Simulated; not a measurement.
# AuCo2Bi2, a composed functional: a self-consistent calculation at fixed positions

Program: an electronic-structure code (development build), plane waves with its own PAW datasets. The cell is a known structure type with other elements put in, at an estimated volume. It was generated, and needn't be a real material.

## Input

Lengths are in Å, energies in eV and positions fractional. Keys for the starting density, mixing and convergence are left out.

```yaml
crystal:
  lattice:
    - [0.0, 4.25622761, 0.0]
    - [4.25622761, 0.0, 0.0]
    - [2.12811431, 2.12811431, -5.58622427]
  atoms:
    - { symbol: Au, position: [0.0, 0.0, 0.0], spin: 0.0 }
    - { symbol: Co, position: [0.75, 0.25, 0.5], spin: 3.0 }
    - { symbol: Co, position: [0.25, 0.75, 0.5], spin: 3.0 }
    - { symbol: Bi, position: [0.375, 0.375, 0.25], spin: 0.0 }
    - { symbol: Bi, position: [0.625, 0.625, 0.75], spin: 0.0 }
kpoints:
  mp_grid: { grid: [5, 5, 3], shift: [0, 0, 0] }
magnetization:
  spin_polarized: true
scf:
  occupations: { method: cold, width: 0.0215 }
hamiltonian:
  pseudopotentials: { kind: paw }
  xc: { exchange: pbe, correlation: pbe, exx: { coeff: 0.211 } }
basis:
  ecutwfc: 420
```

## Result

- Free energy: -48189.3560 eV per cell, -9637.8712 eV per atom (its zero depends on the PAW datasets)
- Energy extrapolated to zero smearing: -48189.3560 eV per cell
- Valence electrons: 83
- k-points at the start of the run: 24
- Spin: collinear
- Total spin moment of the cell: about 3.8 μB

Electrons near each atom are the smooth valence density's integral over a sphere (radii in Å: Au 1.40, Co 1.39, Bi 1.40). The spheres may overlap, only waves up to 11 Å⁻¹ are summed, and the values aren't ionic charges. The spin moments are the program's own, from other spheres that don't overlap.

| Atom | Electrons | Spin moment, μB |
|---|---|---|
| Au 1 | 17.68 | 0.05 |
| Co 2 | 16.65 | 1.87 |
| Co 3 | 16.66 | 1.88 |
| Bi 4 | 13.14 | -0.02 |
| Bi 5 | 13.13 | -0.02 |

Long-wave Fourier components of the smooth valence density, as its integral over the cell times exp(-iG·r), in electrons:

| h k l | d, Å | Re | Im |
|---|---|---|---|
| 0 0 1 | 5.586 | -14.4 | 0.00 |
| 0 1 0 | 3.977 | 0.05 | -0.01 |
| 0 1 1 | 3.977 | 0.04 | 0.00 |
| 1 0 0 | 3.977 | 0.07 | 0.00 |
| 1 0 1 | 3.977 | 0.04 | 0.00 |
| 1 1 1 | 3.010 | 2.40 | -0.01 |
| 1 -1 0 | 3.010 | 2.42 | -0.01 |
| 0 1 2 | 2.803 | 21.4 | 0.01 |
| 0 1 -1 | 2.803 | 21.3 | 0.00 |
| 1 0 2 | 2.803 | 21.4 | 0.00 |
| 1 0 -1 | 2.803 | 21.3 | 0.01 |
| 0 0 2 | 2.793 | 20.7 | -0.01 |
| 1 1 0 | 2.650 | 33.9 | 0.01 |
| 1 1 2 | 2.650 | 33.9 | 0.01 |

This state isn't known to be the ground state.
